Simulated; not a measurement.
# As2Li2S6, PBE with spin-orbit coupling: a self-consistent calculation at fixed positions

Program: an electronic-structure code (development build), plane waves with its own PAW datasets. The cell is a known structure type with other elements put in, at an estimated volume. It was generated, and needn't be a real material.

## Input

Lengths are in Å, energies in eV and positions fractional. Keys for the starting density, mixing and convergence are left out.

```yaml
crystal:
  lattice:
    - [2.841274, 4.921231, 0.0]
    - [-2.841274, 4.921231, 0.0]
    - [0.0, -3.280821, 5.598244]
  atoms:
    - { symbol: As, position: [0.3386, 0.3386, 0.0158] }
    - { symbol: As, position: [0.6614, 0.6614, 0.9842] }
    - { symbol: Li, position: [0.139, 0.139, 0.417] }
    - { symbol: Li, position: [0.861, 0.861, 0.583] }
    - { symbol: S, position: [0.2987, 0.5477, 0.7821] }
    - { symbol: S, position: [0.9357, 0.2987, 0.7821] }
    - { symbol: S, position: [0.5477, 0.9357, 0.7821] }
    - { symbol: S, position: [0.7013, 0.4523, 0.2179] }
    - { symbol: S, position: [0.0643, 0.7013, 0.2179] }
    - { symbol: S, position: [0.4523, 0.0643, 0.2179] }
kpoints:
  mp_grid: { grid: [4, 4, 3], shift: [0.0, 0.0, 0.5] }
magnetization:
  noncollinear: true
  spin_orbit: true
scf:
  occupations: { method: fermi_dirac }
hamiltonian:
  pseudopotentials: { kind: paw_fr }
  xc: pbe
basis:
  ecutwfc: 420
```

## Result

- Free energy: -15533.0537 eV per cell, -1553.3054 eV per atom (its zero depends on the PAW datasets)
- Energy extrapolated to zero smearing: -15533.0524 eV per cell
- Valence electrons: 72
- k-points at the start of the run: 26
- Spin: spinor wavefunctions, with every site's spin moment under 0.01 μB

Electrons near each atom are the smooth valence density's integral over a sphere (radii in Å: As 1.40, Li 1.40, S 1.32). The spheres may overlap, only waves up to 11 Å⁻¹ are summed, and the values aren't ionic charges.

| Atom | Electrons |
|---|---|
| As 1 | 15.41 |
| As 2 | 15.41 |
| Li 3 | 2.90 |
| Li 4 | 2.90 |
| S 5 | 5.68 |
| S 6 | 5.68 |
| S 7 | 5.68 |
| S 8 | 5.68 |
| S 9 | 5.68 |
| S 10 | 5.68 |

Long-wave Fourier components of the smooth valence density, as its integral over the cell times exp(-iG·r), in electrons:

| h k l | d, Å | Re | Im |
|---|---|---|---|
| 0 0 1 | 5.598 | 27.3 | 0.00 |
| 0 1 0 | 4.723 | -12.9 | 0.00 |
| 1 0 0 | 4.723 | -12.9 | 0.00 |
| 1 1 -1 | 4.723 | -12.9 | 0.00 |
| 1 1 0 | 4.246 | -13.8 | 0.00 |
| 0 1 -1 | 4.246 | -13.8 | 0.00 |
| 1 0 -1 | 4.246 | -13.8 | 0.00 |
| 0 1 1 | 3.194 | -15.0 | 0.00 |
| 1 0 1 | 3.194 | -15.0 | 0.00 |
| 1 1 -2 | 3.194 | -15.0 | 0.00 |
| 1 2 -1 | 2.841 | 16.0 | 0.00 |
| 1 -1 0 | 2.841 | 16.0 | 0.00 |
| 2 1 -1 | 2.841 | 16.0 | 0.00 |
| 0 0 2 | 2.799 | 7.68 | 0.00 |

This state isn't known to be the ground state.
